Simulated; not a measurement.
# O6Rb2Na4B2, a composed functional: a self-consistent calculation at fixed positions

Program: an electronic-structure code (development build), plane waves with its own PAW datasets. The cell is strained, with displaced atoms. It was generated, and needn't be a real material.

## Input

Lengths are in Å, energies in eV and positions fractional. Keys for the starting density, mixing and convergence are left out.

```yaml
crystal:
  lattice:
    - [6.35974, 0.076305, 0.154524]
    - [0.070669, 5.620636, 0.195798]
    - [0.13981, 0.191282, 5.358498]
  atoms:
    - { symbol: O, position: [0.244898, 0.956455, 0.661104] }
    - { symbol: O, position: [0.245845, 0.540053, 0.651151] }
    - { symbol: O, position: [0.750082, 0.040188, 0.348081] }
    - { symbol: O, position: [0.754615, 0.459636, 0.341097] }
    - { symbol: Rb, position: [0.752205, 0.757903, 0.879126] }
    - { symbol: Rb, position: [0.249295, 0.25333, 0.10538] }
    - { symbol: O, position: [0.244907, 0.755161, 0.036498] }
    - { symbol: O, position: [0.745867, 0.2438, 0.965499] }
    - { symbol: Na, position: [0.478666, 0.744169, 0.363706] }
    - { symbol: Na, position: [0.016531, 0.751269, 0.36197] }
    - { symbol: Na, position: [0.9859, 0.256013, 0.636127] }
    - { symbol: Na, position: [0.517899, 0.246303, 0.632222] }
    - { symbol: B, position: [0.245993, 0.756296, 0.786319] }
    - { symbol: B, position: [0.752152, 0.251742, 0.2112] }
kpoints:
  mp_grid: { grid: [3, 3, 4], shift: [0.0, 0.0, 0.0] }
magnetization:
  spin_polarized: false
scf:
  occupations: { method: fermi_dirac, width: 0.0146 }
  lower_state_search: "off"
hamiltonian:
  pseudopotentials: { kind: paw }
  xc: { exchange: r2scan, correlation: pbe }
basis:
  ecutwfc: 500
```

## Result

- Free energy: -16248.3268 eV per cell, -1160.5948 eV per atom (its zero depends on the PAW datasets)
- Energy extrapolated to zero smearing: -16248.3268 eV per cell
- Valence electrons: 96
- k-points at the start of the run: 19
- Spin: not polarised

Electrons near each atom are the smooth valence density's integral over a sphere (radii in Å: O 0.95, Rb 1.40, Na 1.40, B 1.15). The spheres may overlap, only waves up to 11 Å⁻¹ are summed, and the values aren't ionic charges.

| Atom | Electrons |
|---|---|
| O 1 | 6.01 |
| O 2 | 5.84 |
| O 3 | 5.92 |
| O 4 | 5.88 |
| Rb 5 | 7.50 |
| Rb 6 | 7.51 |
| O 7 | 5.94 |
| O 8 | 5.95 |
| Na 9 | 8.43 |
| Na 10 | 8.47 |
| Na 11 | 8.44 |
| Na 12 | 8.43 |
| B 13 | 5.78 |
| B 14 | 5.64 |

Long-wave Fourier components of the smooth valence density, as its integral over the cell times exp(-iG·r), in electrons:

| h k l | d, Å | Re | Im |
|---|---|---|---|
| 1 0 0 | 6.352 | 0.84 | -0.29 |
| 0 1 0 | 5.609 | 0.26 | 0.11 |
| 0 0 1 | 5.344 | -11.3 | 0.25 |
| 1 1 0 | 4.251 | 11.3 | 0.90 |
| 1 0 1 | 4.192 | 8.96 | -0.05 |
| 1 -1 0 | 4.160 | -11.8 | -0.02 |
| 0 1 1 | 4.011 | 10.5 | 0.46 |
| 1 0 -1 | 3.994 | -8.80 | -0.39 |
| 0 1 -1 | 3.741 | -9.25 | -0.88 |
| 1 1 1 | 3.475 | -1.82 | -0.93 |
| 1 -1 -1 | 3.314 | 1.95 | -0.54 |
| 1 -1 1 | 3.252 | 1.70 | -0.30 |
| 1 1 -1 | 3.196 | -1.37 | 0.91 |
| 2 0 0 | 3.176 | -13.9 | -0.70 |

This state isn't known to be the ground state.
